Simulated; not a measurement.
# C4ONH9, PBE: a self-consistent calculation at fixed positions

Program: an electronic-structure code (development build), plane waves with its own PAW datasets. The system is an isolated atom, molecule or cluster in a periodic box.

## Input

Lengths are in Å, energies in eV and positions fractional. Keys for the starting density, mixing and convergence are left out.

```yaml
crystal:
  lattice:
    - [17.043214, 0.0, 0.0]
    - [0.0, 16.43919, 0.0]
    - [0.0, 0.0, 14.265889]
  atoms:
    - { symbol: C, position: [0.3813347, 0.441033938, 0.513294634] }
    - { symbol: O, position: [0.415316551, 0.365012831, 0.506345089] }
    - { symbol: C, position: [0.443982248, 0.503296936, 0.528042588] }
    - { symbol: "N", position: [0.472318764, 0.548200837, 0.462898596] }
    - { symbol: C, position: [0.530143524, 0.610269321, 0.471743774] }
    - { symbol: C, position: [0.614672085, 0.564444861, 0.488255974] }
    - { symbol: H, position: [0.350601696, 0.45638965, 0.45800462] }
    - { symbol: H, position: [0.339327875, 0.439408642, 0.56298438] }
    - { symbol: H, position: [0.442106153, 0.351795784, 0.566270284] }
    - { symbol: H, position: [0.470731024, 0.517157764, 0.594610774] }
    - { symbol: H, position: [0.535870862, 0.64158911, 0.405389226] }
    - { symbol: H, position: [0.512054729, 0.648204216, 0.529236155] }
    - { symbol: H, position: [0.660672125, 0.608329938, 0.476687829] }
    - { symbol: H, position: [0.612262169, 0.551255712, 0.566214366] }
    - { symbol: H, position: [0.618659018, 0.516256027, 0.457623641] }
kpoints:
  mp_grid: { grid: [1, 1, 1], shift: [0.0, 0.0, 0.0] }
magnetization:
  spin_polarized: false
scf:
  occupations: { method: fermi_dirac }
  lower_state_search: "off"
hamiltonian:
  pseudopotentials: { kind: paw }
  xc: pbe
basis:
  ecutwfc: 420
```

## Result

- Free energy: -2096.2355 eV per cell, -139.7490 eV per atom (its zero depends on the PAW datasets)
- Energy extrapolated to zero smearing: -2096.2355 eV per cell
- Valence electrons: 36
- k-points at the start of the run: 1
- Spin: not polarised

Electrons near each atom are the smooth valence density's integral over a sphere (radii in Å: C 1.06, O 0.95, N 1.02, H 0.66). The spheres may overlap, only waves up to 11 Å⁻¹ are summed, and the values aren't ionic charges.

| Atom | Electrons |
|---|---|
| C 1 | 5.16 |
| O 2 | 5.98 |
| C 3 | 4.85 |
| N 4 | 5.44 |
| C 5 | 4.69 |
| C 6 | 4.67 |
| H 7 | 1.04 |
| H 8 | 1.00 |
| H 9 | 0.99 |
| H 10 | 0.90 |
| H 11 | 0.90 |
| H 12 | 0.90 |
| H 13 | 0.89 |
| H 14 | 0.83 |
| H 15 | 1.14 |

Long-wave Fourier components of the smooth valence density, as its integral over the cell times exp(-iG·r), in electrons:

| h k l | d, Å | Re | Im |
|---|---|---|---|
| 1 0 0 | 17.043 | -30.3 | -4.32 |
| 0 1 0 | 16.439 | -30.2 | 0.97 |
| 0 0 1 | 14.266 | -34.3 | -0.37 |
| 1 1 0 | 11.832 | 19.1 | 2.08 |
| 1 -1 0 | 11.832 | 31.4 | 4.86 |
| 1 0 1 | 10.939 | 30.0 | 4.66 |
| 1 0 -1 | 10.939 | 27.8 | 3.70 |
| 0 1 1 | 10.774 | 30.4 | -0.51 |
| 0 1 -1 | 10.774 | 27.0 | -0.96 |
| 1 1 1 | 9.107 | -20.5 | -2.62 |
| 1 1 -1 | 9.107 | -15.8 | -1.73 |
| 1 -1 1 | 9.107 | -29.4 | -4.69 |
| 1 -1 -1 | 9.107 | -30.6 | -4.28 |
| 2 0 0 | 8.522 | 16.9 | 7.24 |

This state isn't known to be the ground state.
